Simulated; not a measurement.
# Ba2Ti2O6, r2SCAN +U: a self-consistent calculation at fixed positions

Program: an electronic-structure code (development build), plane waves with its own PAW datasets. The cell matches entry 9014230 of the Crystallography Open Database, at 1.005 times its volume per atom.

## Input

Lengths are in Å, energies in eV and positions fractional. Keys for the starting density, mixing and convergence are left out.

```yaml
crystal:
  lattice:
    - [4.0097958, 0.0, 0.0]
    - [0.0223946, 8.01955154, 0.0]
    - [0.0111973, 0.01116726, 4.00976576]
  atoms:
    - { symbol: Ba, position: [0.0, 0.0, 0.0] }
    - { symbol: Ba, position: [0.0, 0.5, 0.0] }
    - { symbol: Ti, position: [0.488, 0.244, 0.488] }
    - { symbol: Ti, position: [0.488, 0.744, 0.488] }
    - { symbol: O, position: [0.5116, 0.2558, 0.0195] }
    - { symbol: O, position: [0.5116, 0.7558, 0.0195] }
    - { symbol: O, position: [0.0195, 0.2558, 0.5116] }
    - { symbol: O, position: [0.0195, 0.7558, 0.5116] }
    - { symbol: O, position: [0.5116, 0.00975, 0.5116] }
    - { symbol: O, position: [0.5116, 0.50975, 0.5116] }
kpoints:
  mp_grid: { grid: [5, 3, 5], shift: [0.0, 0.5, 0.0] }
magnetization:
  spin_polarized: true
scf:
  occupations: { method: methfessel_paxton, width: 0.1167 }
hamiltonian:
  pseudopotentials: { kind: paw }
  xc: r2scan
  hubbard:
    projectors: atomic
    sites:
      - { species: Ti, l: d, u_eff: 6.71 }
      - { species: O, l: p, u_eff: 1.13 }
basis:
  ecutwfc: 500
```

## Result

- Free energy: -20351.4495 eV per cell, -2035.1449 eV per atom (its zero depends on the PAW datasets)
- Energy extrapolated to zero smearing: -20351.4495 eV per cell
- Valence electrons: 80
- k-points at the start of the run: 24
- Spin: collinear, with every site's spin moment under 0.01 μB

Electrons near each atom are the smooth valence density's integral over a sphere (radii in Å: Ba 1.40, Ti 1.40, O 0.95). The spheres may overlap, only waves up to 11 Å⁻¹ are summed, and the values aren't ionic charges.

| Atom | Electrons |
|---|---|
| Ba 1 | 7.44 |
| Ba 2 | 7.44 |
| Ti 3 | 11.70 |
| Ti 4 | 11.70 |
| O 5 | 5.79 |
| O 6 | 5.79 |
| O 7 | 5.79 |
| O 8 | 5.79 |
| O 9 | 5.79 |
| O 10 | 5.79 |

Long-wave Fourier components of the smooth valence density, as its integral over the cell times exp(-iG·r), in electrons:

| h k l | d, Å | Re | Im |
|---|---|---|---|
| 0 0 1 | 4.010 | -16.9 | -1.08 |
| 1 0 0 | 4.010 | -16.9 | -1.08 |
| 0 2 0 | 4.010 | -16.9 | -1.08 |
| 1 0 1 | 2.839 | 10.9 | 4.27 |
| 0 2 1 | 2.839 | 10.9 | 4.27 |
| 1 2 0 | 2.839 | 10.9 | 4.27 |
| 1 0 -1 | 2.831 | 10.7 | 0.00 |
| 0 2 -1 | 2.831 | 10.7 | 0.00 |
| 1 -2 0 | 2.831 | 10.7 | 0.00 |
| 1 2 1 | 2.321 | 14.0 | -8.54 |
| 1 2 -1 | 2.313 | 14.4 | -2.86 |
| 1 -2 -1 | 2.313 | 14.4 | 2.86 |
| 1 -2 1 | 2.313 | 14.4 | -2.86 |
| 0 0 2 | 2.005 | 29.5 | -1.91 |

This state isn't known to be the ground state.
